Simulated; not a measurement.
# NaBr6YK2, a composed functional: a self-consistent calculation at fixed positions

Program: an electronic-structure code (development build), plane waves with its own PAW datasets. The cell is a known structure type with other elements put in, then strained and with its atoms displaced. It was generated, and needn't be a real material.

## Input

Lengths are in Å, energies in eV and positions fractional. Keys for the starting density, mixing and convergence are left out.

```yaml
crystal:
  lattice:
    - [0.001087, 5.648114, 5.656629]
    - [5.630863, 0.041355, 5.616362]
    - [5.659651, 5.636635, 0.012567]
  atoms:
    - { symbol: Na, position: [0.437727, 0.518382, 0.529714] }
    - { symbol: Br, position: [0.779936, 0.191548, 0.29947] }
    - { symbol: Br, position: [0.260899, 0.761324, 0.25805] }
    - { symbol: Br, position: [0.265614, 0.775017, 0.740534] }
    - { symbol: Br, position: [0.760347, 0.253385, 0.724791] }
    - { symbol: Br, position: [0.17568, 0.2514, 0.768337] }
    - { symbol: Br, position: [0.707988, 0.796489, 0.299567] }
    - { symbol: "Y", position: [0.999878, 0.990013, 0.98371] }
    - { symbol: K, position: [0.263836, 0.246189, 0.285986] }
    - { symbol: K, position: [0.79485, 0.693328, 0.757351] }
kpoints:
  mp_grid: { grid: [2, 2, 2], shift: [0, 0, 0] }
magnetization:
  spin_polarized: false
scf:
  occupations: { method: fermi_dirac, width: 0.0766 }
hamiltonian:
  pseudopotentials: { kind: paw }
  xc:
    exchange: hjs_pbesol
    correlation: pbesol
    exx: { coeff: 0.205, omega: 0.207 }
basis:
  ecutwfc: 420
```

## Result

The hybrid ran on the mesh above. Its free energy and density were then corrected to a 3×3×3 mesh, by adding the change that a PBEsol run showed between the two meshes.

- Free energy: -24841.8718 eV per cell, -2484.1872 eV per atom (its zero depends on the PAW datasets)
- Valence electrons: 80
- k-points at the start of the run: 8
- Spin: not polarised

Electrons near each atom are the smooth valence density's integral over a sphere (radii in Å: Na 1.40, Br 1.40, Y 1.40, K 1.40). The spheres may overlap, only waves up to 11 Å⁻¹ are summed, and the values aren't ionic charges.

| Atom | Electrons |
|---|---|
| Na 1 | 8.32 |
| Br 2 | 6.09 |
| Br 3 | 6.11 |
| Br 4 | 6.18 |
| Br 5 | 6.11 |
| Br 6 | 6.22 |
| Br 7 | 6.11 |
| Y 8 | 8.86 |
| K 9 | 7.76 |
| K 10 | 7.77 |

Long-wave Fourier components of the smooth valence density, as its integral over the cell times exp(-iG·r), in electrons:

| h k l | d, Å | Re | Im |
|---|---|---|---|
| 1 1 1 | 6.525 | 5.80 | 0.36 |
| 1 0 0 | 6.523 | 4.41 | -2.85 |
| 0 0 1 | 6.505 | -5.14 | 2.85 |
| 0 1 0 | 6.461 | 3.35 | 1.04 |
| 0 1 1 | 5.645 | 12.0 | -5.31 |
| 1 1 0 | 5.630 | 13.0 | -1.42 |
| 1 0 1 | 5.622 | 12.5 | 5.95 |
| 2 1 1 | 3.997 | 17.2 | -3.66 |
| 1 0 -1 | 3.996 | 17.5 | -2.98 |
| 1 1 2 | 3.994 | 16.2 | -1.14 |
| 1 2 1 | 3.976 | 18.1 | 2.76 |
| 1 -1 0 | 3.973 | 14.9 | 5.24 |
| 0 1 -1 | 3.959 | 15.9 | 6.19 |
| 0 1 2 | 3.408 | 0.50 | 5.61 |

This state isn't known to be the ground state.
